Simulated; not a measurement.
# O4Na2Mn2, a composed functional: a self-consistent calculation at fixed positions

Program: an electronic-structure code (development build), plane waves with its own PAW datasets. The cell matches entry 1527919 of the Crystallography Open Database, at 0.971 times its volume per atom.

## Input

Lengths are in Å, energies in eV and positions fractional. Keys for the starting density, mixing and convergence are left out.

```yaml
crystal:
  lattice:
    - [4.72301968, 0.0, 0.0]
    - [0.0, 2.8239103, 0.0]
    - [0.0, 0.0, 6.24785203]
  atoms:
    - { symbol: O, position: [0.25, 0.75, 0.875] }
    - { symbol: O, position: [0.75, 0.25, 0.125] }
    - { symbol: Na, position: [0.25, 0.25, 0.125] }
    - { symbol: Na, position: [0.75, 0.75, 0.875] }
    - { symbol: Mn, position: [0.25, 0.25, 0.625], spin: 4.5 }
    - { symbol: Mn, position: [0.75, 0.75, 0.375], spin: -4.5 }
    - { symbol: O, position: [0.25, 0.75, 0.375] }
    - { symbol: O, position: [0.75, 0.25, 0.625] }
kpoints:
  mp_grid: { grid: [4, 6, 3], shift: [0.5, 0.0, 0.5] }
magnetization:
  spin_polarized: true
scf:
  occupations: { method: cold, width: 0.2604 }
hamiltonian:
  pseudopotentials: { kind: paw }
  xc: { exchange: { pbe: 0.39, b88: 0.61 }, correlation: lyp }
basis:
  ecutwfc: 420
```

## Result

- Free energy: -13061.7647 eV per cell, -1632.7206 eV per atom (its zero depends on the PAW datasets)
- Energy extrapolated to zero smearing: -13061.7651 eV per cell
- Valence electrons: 72
- k-points at the start of the run: 16
- Spin: collinear
- Total spin moment of the cell: about 0.0 μB

Electrons near each atom are the smooth valence density's integral over a sphere (radii in Å: O 0.95, Na 1.40, Mn 1.40). The spheres may overlap, only waves up to 11 Å⁻¹ are summed, and the values aren't ionic charges. The spin moments are the program's own, from other spheres that don't overlap.

| Atom | Electrons | Spin moment, μB |
|---|---|---|
| O 1 | 5.62 | 0.02 |
| O 2 | 5.62 | -0.02 |
| Na 3 | 8.99 | 0.00 |
| Na 4 | 8.99 | 0.00 |
| Mn 5 | 14.31 | 3.34 |
| Mn 6 | 14.31 | -3.34 |
| O 7 | 5.65 | -0.06 |
| O 8 | 5.65 | 0.06 |

Long-wave Fourier components of the smooth valence density, as its integral over the cell times exp(-iG·r), in electrons:

| h k l | d, Å | Re | Im |
|---|---|---|---|
| 0 0 1 | 6.248 | -7.29 | 0.00 |
| 1 0 1 | 3.768 | 5.98 | 0.00 |
| 1 0 -1 | 3.768 | -5.98 | 0.00 |
| 1 0 2 | 2.606 | -15.1 | 0.00 |
| 1 0 -2 | 2.606 | 15.1 | 0.00 |
| 0 1 1 | 2.573 | 4.30 | 0.00 |
| 0 1 -1 | 2.573 | -4.30 | 0.00 |
| 1 1 0 | 2.424 | -14.7 | 0.00 |
| 1 -1 0 | 2.424 | 14.7 | 0.00 |
| 2 0 0 | 2.361 | -44.1 | 0.00 |
| 1 1 1 | 2.260 | 3.72 | 0.00 |
| 1 1 -1 | 2.260 | 3.72 | 0.00 |
| 1 -1 1 | 2.260 | -3.72 | 0.00 |
| 1 -1 -1 | 2.260 | -3.72 | 0.00 |

This state isn't known to be the ground state.
